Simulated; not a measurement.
# SrF6Cr, a composed functional: a self-consistent calculation at fixed positions

Program: an electronic-structure code (development build), plane waves with its own PAW datasets. The cell matches entry 1525279 of the Crystallography Open Database, at 1.000 times its volume per atom.

## Input

Lengths are in Å, energies in eV and positions fractional. Keys for the starting density, mixing and convergence are left out.

```yaml
crystal:
  lattice:
    - [3.55480904, 2.05236842, 2.2878689]
    - [-3.55480904, 2.05236842, 2.2878689]
    - [0.0, -4.10473684, 2.2878689]
  atoms:
    - { symbol: Sr, position: [0.5, 0.5, 0.5] }
    - { symbol: F, position: [0.263, 0.888, 0.263] }
    - { symbol: F, position: [0.263, 0.263, 0.888] }
    - { symbol: F, position: [0.888, 0.263, 0.263] }
    - { symbol: F, position: [0.737, 0.112, 0.737] }
    - { symbol: F, position: [0.112, 0.737, 0.737] }
    - { symbol: F, position: [0.737, 0.737, 0.112] }
    - { symbol: Cr, position: [0.0, 0.0, 0.0] }
kpoints:
  mp_grid: { grid: [4, 4, 4], shift: [0.0, 0.0, 0.0] }
magnetization:
  spin_polarized: false
scf:
  occupations: { method: fermi_dirac }
  lower_state_search: "off"
hamiltonian:
  pseudopotentials: { kind: paw }
  xc: { exchange: { slater: 0.88, rpbe: 0.12 }, correlation: lda }
basis:
  ecutwfc: 420
```

## Result

- Free energy: -11583.3133 eV per cell, -1447.9142 eV per atom (its zero depends on the PAW datasets)
- Energy extrapolated to zero smearing: -11583.1420 eV per cell
- Valence electrons: 66
- k-points at the start of the run: 13
- Spin: not polarised

Electrons near each atom are the smooth valence density's integral over a sphere (radii in Å: Sr 1.40, F 0.96, Cr 1.40). The spheres may overlap, only waves up to 11 Å⁻¹ are summed, and the values aren't ionic charges.

| Atom | Electrons |
|---|---|
| Sr 1 | 7.93 |
| F 2 | 6.71 |
| F 3 | 6.71 |
| F 4 | 6.71 |
| F 5 | 6.71 |
| F 6 | 6.71 |
| F 7 | 6.71 |
| Cr 8 | 15.64 |

Long-wave Fourier components of the smooth valence density, as its integral over the cell times exp(-iG·r), in electrons:

| h k l | d, Å | Re | Im |
|---|---|---|---|
| 1 0 0 | 4.583 | 12.2 | 0.00 |
| 0 0 1 | 4.583 | 12.2 | 0.00 |
| 0 1 0 | 4.583 | 12.2 | 0.00 |
| 1 -1 0 | 3.555 | 10.6 | 0.00 |
| 0 1 -1 | 3.555 | 10.6 | 0.00 |
| 1 0 -1 | 3.555 | 10.6 | 0.00 |
| 0 1 1 | 2.998 | 15.7 | 0.00 |
| 1 0 1 | 2.998 | 15.7 | 0.00 |
| 1 1 0 | 2.998 | 15.7 | 0.00 |
| 1 1 -1 | 2.809 | 13.7 | 0.00 |
| 1 -1 1 | 2.809 | 13.7 | 0.00 |
| 1 -1 -1 | 2.809 | 13.7 | 0.00 |
| 2 0 0 | 2.292 | -5.78 | 0.00 |
| 0 0 2 | 2.292 | -5.78 | 0.00 |

This state isn't known to be the ground state.
